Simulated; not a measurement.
# TaAs3, a composed functional: a self-consistent calculation at fixed positions

Program: an electronic-structure code (development build), plane waves with its own PAW datasets. The cell is a known structure type with other elements put in, at an estimated volume. It was generated, and needn't be a real material.

## Input

Lengths are in Å, energies in eV and positions fractional. Keys for the starting density, mixing and convergence are left out.

```yaml
crystal:
  lattice:
    - [0.0, 4.251012, 0.0]
    - [4.251012, 0.0, 0.0]
    - [2.125506, 2.125506, -4.725671]
  atoms:
    - { symbol: Ta, position: [0.5, 0.5, 0.0] }
    - { symbol: As, position: [0.0, 0.0, 0.0] }
    - { symbol: As, position: [0.75, 0.25, 0.5] }
    - { symbol: As, position: [0.25, 0.75, 0.5] }
kpoints:
  mp_grid: { grid: [3, 3, 2], shift: [0, 0, 0] }
magnetization:
  spin_polarized: false
scf:
  occupations: { method: fermi_dirac }
hamiltonian:
  pseudopotentials: { kind: paw }
  xc:
    exchange: hjs_pbesol
    correlation: pbesol
    exx: { coeff: 0.239, omega: 0.24 }
basis:
  ecutwfc: 420
```

## Result

The hybrid ran on the mesh above. Its free energy and density were then corrected to a 5×5×4 mesh, by adding the change that a PBEsol run showed between the two meshes.

- Free energy: -24312.8329 eV per cell, -6078.2082 eV per atom (its zero depends on the PAW datasets)
- Valence electrons: 58
- k-points at the start of the run: 8
- Spin: not polarised

Electrons near each atom are the smooth valence density's integral over a sphere (radii in Å: Ta 1.40, As 1.40). The spheres may overlap, only waves up to 11 Å⁻¹ are summed, and the values aren't ionic charges.

| Atom | Electrons |
|---|---|
| Ta 1 | 10.67 |
| As 2 | 13.87 |
| As 3 | 13.76 |
| As 4 | 13.76 |

Long-wave Fourier components of the smooth valence density, as its integral over the cell times exp(-iG·r), in electrons:

| h k l | d, Å | Re | Im |
|---|---|---|---|
| 0 0 1 | 4.726 | -3.01 | 0.00 |
| 0 1 0 | 3.877 | 3.30 | 0.00 |
| 0 1 1 | 3.877 | 3.29 | 0.00 |
| 1 0 0 | 3.877 | 3.30 | 0.00 |
| 1 0 1 | 3.877 | 3.29 | 0.00 |
| 1 1 1 | 3.006 | -3.57 | 0.00 |
| 1 -1 0 | 3.006 | -3.60 | 0.00 |
| 1 1 0 | 2.536 | 31.6 | 0.00 |
| 1 1 2 | 2.536 | 31.6 | 0.00 |
| 1 -1 1 | 2.536 | 31.6 | 0.00 |
| 1 -1 -1 | 2.536 | 31.6 | 0.00 |
| 0 1 2 | 2.531 | 3.83 | 0.00 |
| 0 1 -1 | 2.531 | 3.82 | 0.00 |
| 1 0 2 | 2.531 | 3.83 | 0.00 |

This state isn't known to be the ground state.
